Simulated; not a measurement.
# N2Ag2O2C2, a composed functional: a self-consistent calculation at fixed positions

Program: an electronic-structure code (development build), plane waves with its own PAW datasets. The cell is a slab in vacuum. It was generated, and needn't be a real material.

## Input

Lengths are in Å, energies in eV and positions fractional. Keys for the starting density, mixing and convergence are left out.

```yaml
crystal:
  lattice:
    - [6.518365, 0.0, 0.0]
    - [0.085156, 6.583267, 0.0]
    - [0.0, 0.0, 14.230552]
  atoms:
    - { symbol: "N", position: [0.250245, 0.353189, 0.108539] }
    - { symbol: "N", position: [0.754363, 0.915297, 0.099999] }
    - { symbol: Ag, position: [0.998518, 0.143227, 0.102432] }
    - { symbol: Ag, position: [0.501661, 0.147597, 0.103005] }
    - { symbol: O, position: [0.25768, 0.709402, 0.069042] }
    - { symbol: O, position: [0.743048, 0.565623, 0.142626] }
    - { symbol: C, position: [0.239154, 0.549208, 0.084157] }
    - { symbol: C, position: [0.757934, 0.740895, 0.122027] }
kpoints:
  mp_grid: { grid: [3, 3, 1], shift: [0.0, 0.0, 0.0] }
magnetization:
  spin_polarized: false
scf:
  occupations: { method: fermi_dirac, width: 0.0196 }
  lower_state_search: "off"
hamiltonian:
  pseudopotentials: { kind: paw }
  xc: { exchange: { rpbe: 0.46, b88: 0.54 }, correlation: pbe }
basis:
  ecutwfc: 420
```

## Result

- Free energy: -17616.6149 eV per cell, -2202.0769 eV per atom (its zero depends on the PAW datasets)
- Energy extrapolated to zero smearing: -17616.6149 eV per cell
- Valence electrons: 68
- k-points at the start of the run: 5
- Spin: not polarised

Electrons near each atom are the smooth valence density's integral over a sphere (radii in Å: N 1.02, Ag 1.40, O 0.95, C 1.06). The spheres may overlap, only waves up to 11 Å⁻¹ are summed, and the values aren't ionic charges.

| Atom | Electrons |
|---|---|
| N 1 | 5.11 |
| N 2 | 5.38 |
| Ag 3 | 17.95 |
| Ag 4 | 17.96 |
| O 5 | 6.17 |
| O 6 | 5.97 |
| C 7 | 5.70 |
| C 8 | 5.61 |

Long-wave Fourier components of the smooth valence density, as the integral over the cell of the density times exp(-iG·r), in electrons:

| h k l | d, Å | Re | Im |
|---|---|---|---|
| 0 0 1 | 14.231 | 52.7 | -40.1 |
| 0 0 2 | 7.115 | 16.3 | -59.1 |
| 0 1 0 | 6.583 | 12.1 | -16.5 |
| 1 0 0 | 6.518 | 0.00 | 0.41 |
| 0 1 1 | 5.975 | -0.04 | -19.4 |
| 0 1 -1 | 5.975 | 20.5 | -6.22 |
| 1 0 1 | 5.926 | 2.73 | -1.53 |
| 1 0 -1 | 5.926 | -2.64 | -1.64 |
| 0 1 2 | 4.832 | -10.9 | -14.8 |
| 0 1 -2 | 4.832 | 20.7 | 7.67 |
| 1 0 2 | 4.806 | 1.90 | -5.43 |
| 1 0 -2 | 4.806 | -1.63 | -5.47 |
| 0 0 3 | 4.744 | -20.1 | -50.3 |
| 1 1 0 | 4.662 | -4.00 | 5.80 |

This state isn't known to be the ground state.
